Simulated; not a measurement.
# La4Sn10, a composed functional: a self-consistent calculation at fixed positions

Program: an electronic-structure code (development build), plane waves with its own PAW datasets. The cell matches entry 1563209 of the Crystallography Open Database, at 1.027 times its volume per atom.

## Input

Lengths are in Å, energies in eV and positions fractional. Keys for the starting density, mixing and convergence are left out.

```yaml
crystal:
  lattice:
    - [4.662834, 0.0, 0.0]
    - [2.331417, -18.06205, 0.0]
    - [0.0, 0.0, -4.730441]
  atoms:
    - { symbol: La, position: [0.4322, 0.1356, 0.0] }
    - { symbol: La, position: [0.5678, 0.8644, 0.0] }
    - { symbol: La, position: [0.2975, 0.405, 0.0] }
    - { symbol: La, position: [0.7025, 0.595, 0.0] }
    - { symbol: Sn, position: [0.0, 0.0, 0.0] }
    - { symbol: Sn, position: [0.5, 0.0, 0.5] }
    - { symbol: Sn, position: [0.1368, 0.7264, 0.0] }
    - { symbol: Sn, position: [0.8632, 0.2736, 0.0] }
    - { symbol: Sn, position: [0.3617, 0.2766, 0.5] }
    - { symbol: Sn, position: [0.6383, 0.7234, 0.5] }
    - { symbol: Sn, position: [0.0713, 0.8574, 0.5] }
    - { symbol: Sn, position: [0.9287, 0.1426, 0.5] }
    - { symbol: Sn, position: [0.2224, 0.5552, 0.5] }
    - { symbol: Sn, position: [0.7776, 0.4448, 0.5] }
kpoints:
  mp_grid: { grid: [4, 1, 4], shift: [0.0, 0.0, 0.5] }
magnetization:
  spin_polarized: false
scf:
  occupations: { method: fermi_dirac }
  lower_state_search: "off"
hamiltonian:
  pseudopotentials: { kind: paw }
  xc: { exchange: slater, correlation: lda }
basis:
  ecutwfc: 420
```

## Result

- Free energy: -83109.3465 eV per cell, -5936.3819 eV per atom (its zero depends on the PAW datasets)
- Energy extrapolated to zero smearing: -83109.2351 eV per cell
- Valence electrons: 184
- k-points at the start of the run: 6
- Spin: not polarised

Electrons near each atom are the smooth valence density's integral over a sphere (radii in Å: La 1.40, Sn 1.40). The spheres may overlap, only waves up to 11 Å⁻¹ are summed, and the values aren't ionic charges.

| Atom | Electrons |
|---|---|
| La 1 | 8.25 |
| La 2 | 8.25 |
| La 3 | 8.21 |
| La 4 | 8.21 |
| Sn 5 | 12.23 |
| Sn 6 | 12.23 |
| Sn 7 | 12.24 |
| Sn 8 | 12.24 |
| Sn 9 | 12.23 |
| Sn 10 | 12.23 |
| Sn 11 | 12.24 |
| Sn 12 | 12.24 |
| Sn 13 | 12.27 |
| Sn 14 | 12.27 |

Long-wave Fourier components of the smooth valence density, as its integral over the cell times exp(-iG·r), in electrons:

| h k l | d, Å | Re | Im |
|---|---|---|---|
| 0 1 0 | 18.062 | 6.58 | 0.00 |
| 0 2 0 | 9.031 | -4.61 | 0.00 |
| 0 3 0 | 6.021 | 1.98 | 0.00 |
| 0 0 1 | 4.730 | -15.8 | 0.00 |
| 1 0 0 | 4.625 | 6.89 | 0.00 |
| 1 1 0 | 4.625 | 6.87 | 0.00 |
| 0 1 1 | 4.576 | 4.99 | 0.00 |
| 0 1 -1 | 4.576 | 4.99 | 0.00 |
| 0 4 0 | 4.516 | 17.6 | 0.00 |
| 1 2 0 | 4.348 | 0.89 | 0.00 |
| 1 -1 0 | 4.348 | 0.87 | 0.00 |
| 0 2 1 | 4.190 | -8.70 | 0.00 |
| 0 2 -1 | 4.190 | -8.70 | 0.00 |
| 1 3 0 | 3.918 | -3.32 | 0.00 |

This state isn't known to be the ground state.
